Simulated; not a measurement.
# In2LuGe2Mn, a composed functional +U: a self-consistent calculation at fixed positions

Program: an electronic-structure code (development build), plane waves with its own PAW datasets. The cell is a crystal's, with a point defect. It was generated, and needn't be a real material.

## Input

Lengths are in Å, energies in eV and positions fractional. Keys for the starting density, mixing and convergence are left out.

```yaml
crystal:
  lattice:
    - [4.74035, 0.02393, 0.002393]
    - [-2.349451, 4.128, -0.008601]
    - [0.003805, -0.013595, 7.53666]
  atoms:
    - { symbol: In, position: [0.345754, 0.665536, 0.645046] }
    - { symbol: In, position: [0.661619, 0.306705, 0.359022] }
    - { symbol: Lu, position: [0.995317, 0.955619, 0.980048] }
    - { symbol: Ge, position: [0.311935, 0.679698, 0.235373] }
    - { symbol: Ge, position: [0.635963, 0.280233, 0.754316] }
    - { symbol: Mn, position: [0.112074, 0.074903, 0.493844] }
kpoints:
  mp_grid: { grid: [4, 4, 3], shift: [0.0, 0.0, 0.0] }
magnetization:
  spin_polarized: false
scf:
  occupations: { method: fermi_dirac }
  lower_state_search: "off"
hamiltonian:
  pseudopotentials: { kind: paw }
  xc: { exchange: r2scan, correlation: pbesol }
  hubbard:
    projectors: all-electron-ortho-atomic
    sites: [{ species: Mn, l: d, u_eff: 1.61 }]
basis:
  ecutwfc: 500
```

## Result

- Free energy: -38516.9354 eV per cell, -6419.4892 eV per atom (its zero depends on the PAW datasets)
- Energy extrapolated to zero smearing: -38516.8800 eV per cell
- Valence electrons: 94
- k-points at the start of the run: 26
- Spin: not polarised

Electrons near each atom are the smooth valence density's integral over a sphere (radii in Å: In 1.40, Lu 1.40, Ge 1.40, Mn 1.40). The spheres may overlap, only waves up to 11 Å⁻¹ are summed, and the values aren't ionic charges.

| Atom | Electrons |
|---|---|
| In 1 | 11.48 |
| In 2 | 11.49 |
| Lu 3 | 22.57 |
| Ge 4 | 12.84 |
| Ge 5 | 12.90 |
| Mn 6 | 14.17 |

Eigenvalues of the Hubbard occupation matrices (for one spin):

- Mn 6 3d: 0.12 0.14 0.86 0.90 0.92

Long-wave Fourier components of the smooth valence density, as its integral over the cell times exp(-iG·r), in electrons:

| h k l | d, Å | Re | Im |
|---|---|---|---|
| 0 0 1 | 7.537 | -4.15 | 2.59 |
| 0 1 0 | 4.140 | 14.8 | -1.65 |
| 1 0 0 | 4.132 | 6.97 | -9.05 |
| 1 -1 0 | 4.096 | 6.60 | -7.20 |
| 0 0 2 | 3.768 | 4.49 | 4.37 |
| 0 1 -1 | 3.634 | 4.84 | 8.33 |
| 1 0 -1 | 3.624 | 22.1 | 8.41 |
| 0 1 1 | 3.623 | 18.8 | 14.9 |
| 1 0 1 | 3.622 | 8.38 | 5.76 |
| 1 -1 1 | 3.603 | 16.7 | 1.76 |
| 1 -1 -1 | 3.595 | 6.41 | -5.57 |
| 0 1 -2 | 2.792 | 17.3 | -5.83 |
| 1 0 -2 | 2.785 | 47.6 | -9.46 |
| 1 0 2 | 2.783 | 21.4 | 0.80 |

This state isn't known to be the ground state.
